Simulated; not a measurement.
# Ba3As3Na3, PBEsol: a self-consistent calculation at fixed positions

Program: an electronic-structure code (development build), plane waves with its own PAW datasets. The cell is a known structure type with other elements put in, then strained and with its atoms displaced. It was generated, and needn't be a real material.

## Input

Lengths are in Å, energies in eV and positions fractional. Keys for the starting density, mixing and convergence are left out.

```yaml
crystal:
  lattice:
    - [3.967822, 6.692062, 0.140222]
    - [-4.123614, 6.782008, 0.138717]
    - [0.000886, 0.094842, 4.543606]
  atoms:
    - { symbol: Ba, position: [0.580883, 0.415793, 0.485219] }
    - { symbol: Ba, position: [0.356485, 0.980201, 0.548401] }
    - { symbol: Ba, position: [0.028028, 0.599322, 0.547197] }
    - { symbol: As, position: [0.307259, 0.384681, 0.867524] }
    - { symbol: As, position: [0.636099, 0.654503, 0.993735] }
    - { symbol: Na, position: [0.248278, 0.744813, 0.930693] }
    - { symbol: Na, position: [0.710755, 0.070217, 0.07872] }
    - { symbol: Na, position: [0.053602, 0.230935, 0.955519] }
    - { symbol: As, position: [0.012118, 0.018749, 0.489893] }
kpoints:
  mp_grid: { grid: [3, 3, 4], shift: [0.0, 0.5, 0.0] }
magnetization:
  spin_polarized: false
scf:
  occupations: { method: fermi_dirac }
  lower_state_search: "off"
hamiltonian:
  pseudopotentials: { kind: paw }
  xc: pbesol
basis:
  ecutwfc: 420
```

## Result

- Free energy: -36457.6989 eV per cell, -4050.8554 eV per atom (its zero depends on the PAW datasets)
- Energy extrapolated to zero smearing: -36457.6961 eV per cell
- Valence electrons: 102
- k-points at the start of the run: 19
- Spin: not polarised

Electrons near each atom are the smooth valence density's integral over a sphere (radii in Å: Ba 1.40, As 1.40, Na 1.40). The spheres may overlap, only waves up to 11 Å⁻¹ are summed, and the values aren't ionic charges.

| Atom | Electrons |
|---|---|
| Ba 1 | 7.50 |
| Ba 2 | 7.57 |
| Ba 3 | 7.56 |
| As 4 | 14.37 |
| As 5 | 14.05 |
| Na 6 | 8.52 |
| Na 7 | 8.29 |
| Na 8 | 8.42 |
| As 9 | 14.24 |

Long-wave Fourier components of the smooth valence density, as the integral over the cell of the density times exp(-iG·r), in electrons:

| h k l | d, Å | Re | Im |
|---|---|---|---|
| 0 1 0 | 7.005 | -1.70 | -1.21 |
| 1 0 0 | 6.866 | 1.66 | -10.2 |
| 1 1 0 | 6.731 | 11.5 | -3.68 |
| 0 0 1 | 4.541 | 12.1 | 13.8 |
| 1 -1 0 | 4.045 | 20.1 | 9.44 |
| 1 2 0 | 3.963 | 24.0 | -3.87 |
| 2 1 0 | 3.887 | 14.0 | -0.40 |
| 0 1 1 | 3.847 | -12.9 | -7.95 |
| 1 1 1 | 3.839 | -12.5 | -5.66 |
| 1 0 1 | 3.826 | 2.01 | 1.28 |
| 0 1 -1 | 3.775 | -15.8 | 11.5 |
| 1 0 -1 | 3.749 | -30.7 | 2.18 |
| 1 1 -1 | 3.694 | -7.56 | 2.71 |
| 0 2 0 | 3.502 | 6.68 | -8.65 |

This state isn't known to be the ground state.
